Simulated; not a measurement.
# Ga2CaAl2, a composed functional: a self-consistent calculation at fixed positions

Program: an electronic-structure code (development build), plane waves with its own PAW datasets. The cell is disordered. It was generated, and needn't be a real material.

## Input

Lengths are in Å, energies in eV and positions fractional. Keys for the starting density, mixing and convergence are left out.

```yaml
crystal:
  lattice:
    - [4.213851, -0.215478, -0.889763]
    - [-1.13172, 5.246344, -0.455674]
    - [0.166287, -0.320321, 4.840076]
  atoms:
    - { symbol: Ga, position: [0.50584, 0.719374, 0.015733] }
    - { symbol: Ga, position: [0.250891, 0.223609, 0.027532] }
    - { symbol: Ca, position: [0.549269, 0.080715, 0.553765] }
    - { symbol: Al, position: [0.966194, 0.750718, 0.730575] }
    - { symbol: Al, position: [0.871297, 0.456767, 0.238027] }
kpoints:
  mp_grid: { grid: [5, 4, 4], shift: [0.5, 0.0, 0.0] }
magnetization:
  spin_polarized: false
scf:
  occupations: { method: fermi_dirac }
  lower_state_search: "off"
hamiltonian:
  pseudopotentials: { kind: paw }
  xc:
    exchange: { pbe: { weight: 1.0, kappa: 0.534, mu: 0.1742 } }
    correlation: pbesol
basis:
  ecutwfc: 420
```

## Result

- Free energy: -10395.9738 eV per cell, -2079.1948 eV per atom (its zero depends on the PAW datasets)
- Energy extrapolated to zero smearing: -10395.9305 eV per cell
- Valence electrons: 42
- k-points at the start of the run: 42
- Spin: not polarised

Electrons near each atom are the smooth valence density's integral over a sphere (radii in Å: Ga 1.40, Ca 1.40, Al 1.40). The spheres may overlap, only waves up to 11 Å⁻¹ are summed, and the values aren't ionic charges.

| Atom | Electrons |
|---|---|
| Ga 1 | 12.13 |
| Ga 2 | 12.17 |
| Ca 3 | 8.54 |
| Al 4 | 2.18 |
| Al 5 | 2.14 |

Long-wave Fourier components of the smooth valence density, as its integral over the cell times exp(-iG·r), in electrons:

| h k l | d, Å | Re | Im |
|---|---|---|---|
| 0 1 0 | 5.123 | 4.89 | -2.58 |
| 0 0 1 | 4.683 | 14.6 | -0.49 |
| 1 0 0 | 4.092 | -15.1 | -6.83 |
| 0 1 -1 | 3.873 | -4.77 | 0.01 |
| 1 -1 0 | 3.725 | 5.21 | 5.34 |
| 1 0 -1 | 3.473 | -2.43 | -10.3 |
| 0 1 1 | 3.150 | -5.58 | 4.83 |
| 1 -1 -1 | 2.984 | 14.8 | 11.4 |
| 1 -1 1 | 2.851 | 16.6 | 5.05 |
| 1 1 0 | 2.845 | -11.3 | -6.21 |
| 1 0 1 | 2.798 | -5.81 | -10.4 |
| 1 1 -1 | 2.776 | -0.78 | -13.8 |
| 0 2 0 | 2.562 | -12.9 | -9.82 |
| 1 -2 0 | 2.495 | 6.49 | 1.27 |

This state isn't known to be the ground state.
